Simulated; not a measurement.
# Ba3NiNb2O9, PBEsol: a self-consistent calculation at fixed positions

Program: an electronic-structure code (development build), plane waves with its own PAW datasets. The cell is a known structure type with other elements put in, at an estimated volume. It was generated, and needn't be a real material.

## Input

Lengths are in Å, energies in eV and positions fractional. Keys for the starting density, mixing and convergence are left out.

```yaml
crystal:
  lattice:
    - [5.807562, 0.0, 0.0]
    - [-2.903776, 5.029497, 0.0]
    - [0.0, 0.0, 7.139254]
  atoms:
    - { symbol: Ba, position: [0.33333, 0.66667, 0.6635] }
    - { symbol: Ba, position: [0.66667, 0.33333, 0.3365] }
    - { symbol: Ba, position: [0.0, 0.0, 0.0] }
    - { symbol: Ni, position: [0.0, 0.0, 0.5] }
    - { symbol: Nb, position: [0.33333, 0.66667, 0.1774] }
    - { symbol: Nb, position: [0.66667, 0.33333, 0.8226] }
    - { symbol: O, position: [0.5, 0.0, 0.0] }
    - { symbol: O, position: [0.0, 0.5, 0.0] }
    - { symbol: O, position: [0.5, 0.5, 0.0] }
    - { symbol: O, position: [0.16954, 0.3391, 0.3257] }
    - { symbol: O, position: [0.6609, 0.83044, 0.3257] }
    - { symbol: O, position: [0.16956, 0.83046, 0.3257] }
    - { symbol: O, position: [0.3391, 0.16954, 0.6743] }
    - { symbol: O, position: [0.83044, 0.6609, 0.6743] }
    - { symbol: O, position: [0.83046, 0.16956, 0.6743] }
kpoints:
  mp_grid: { grid: [4, 4, 3], shift: [0.0, 0.0, 0.5] }
magnetization:
  spin_polarized: false
scf:
  occupations: { method: fermi_dirac }
  lower_state_search: "off"
hamiltonian:
  pseudopotentials: { kind: paw }
  xc: pbesol
basis:
  ecutwfc: 420
```

## Result

- Free energy: -37448.1928 eV per cell, -2496.5462 eV per atom (its zero depends on the PAW datasets)
- Energy extrapolated to zero smearing: -37448.0728 eV per cell
- Valence electrons: 128
- k-points at the start of the run: 9
- Spin: not polarised

Electrons near each atom are the smooth valence density's integral over a sphere (radii in Å: Ba 1.40, Ni 1.38, Nb 1.40, O 0.95). The spheres may overlap, only waves up to 11 Å⁻¹ are summed, and the values aren't ionic charges.

| Atom | Electrons |
|---|---|
| Ba 1 | 7.38 |
| Ba 2 | 7.38 |
| Ba 3 | 7.37 |
| Ni 4 | 17.51 |
| Nb 5 | 11.92 |
| Nb 6 | 11.92 |
| O 7 | 5.68 |
| O 8 | 5.68 |
| O 9 | 5.68 |
| O 10 | 5.66 |
| O 11 | 5.66 |
| O 12 | 5.66 |
| O 13 | 5.66 |
| O 14 | 5.66 |
| O 15 | 5.66 |

Long-wave Fourier components of the smooth valence density, as its integral over the cell times exp(-iG·r), in electrons:

| h k l | d, Å | Re | Im |
|---|---|---|---|
| 0 0 1 | 7.139 | -5.84 | 0.00 |
| 1 0 0 | 5.029 | 5.49 | 0.00 |
| 0 1 0 | 5.029 | 5.49 | 0.00 |
| 1 -1 0 | 5.029 | 5.49 | 0.00 |
| 0 1 1 | 4.112 | -4.18 | 0.00 |
| 0 1 -1 | 4.112 | -32.0 | 0.00 |
| 1 0 1 | 4.112 | -32.0 | 0.00 |
| 1 0 -1 | 4.112 | -4.18 | 0.00 |
| 1 -1 1 | 4.112 | -4.18 | 0.00 |
| 1 -1 -1 | 4.112 | -32.0 | 0.00 |
| 0 0 2 | 3.570 | 2.79 | 0.00 |
| 0 1 2 | 2.911 | 22.5 | 0.00 |
| 0 1 -2 | 2.911 | 8.11 | 0.00 |
| 1 0 2 | 2.911 | 8.11 | 0.00 |

This state isn't known to be the ground state.
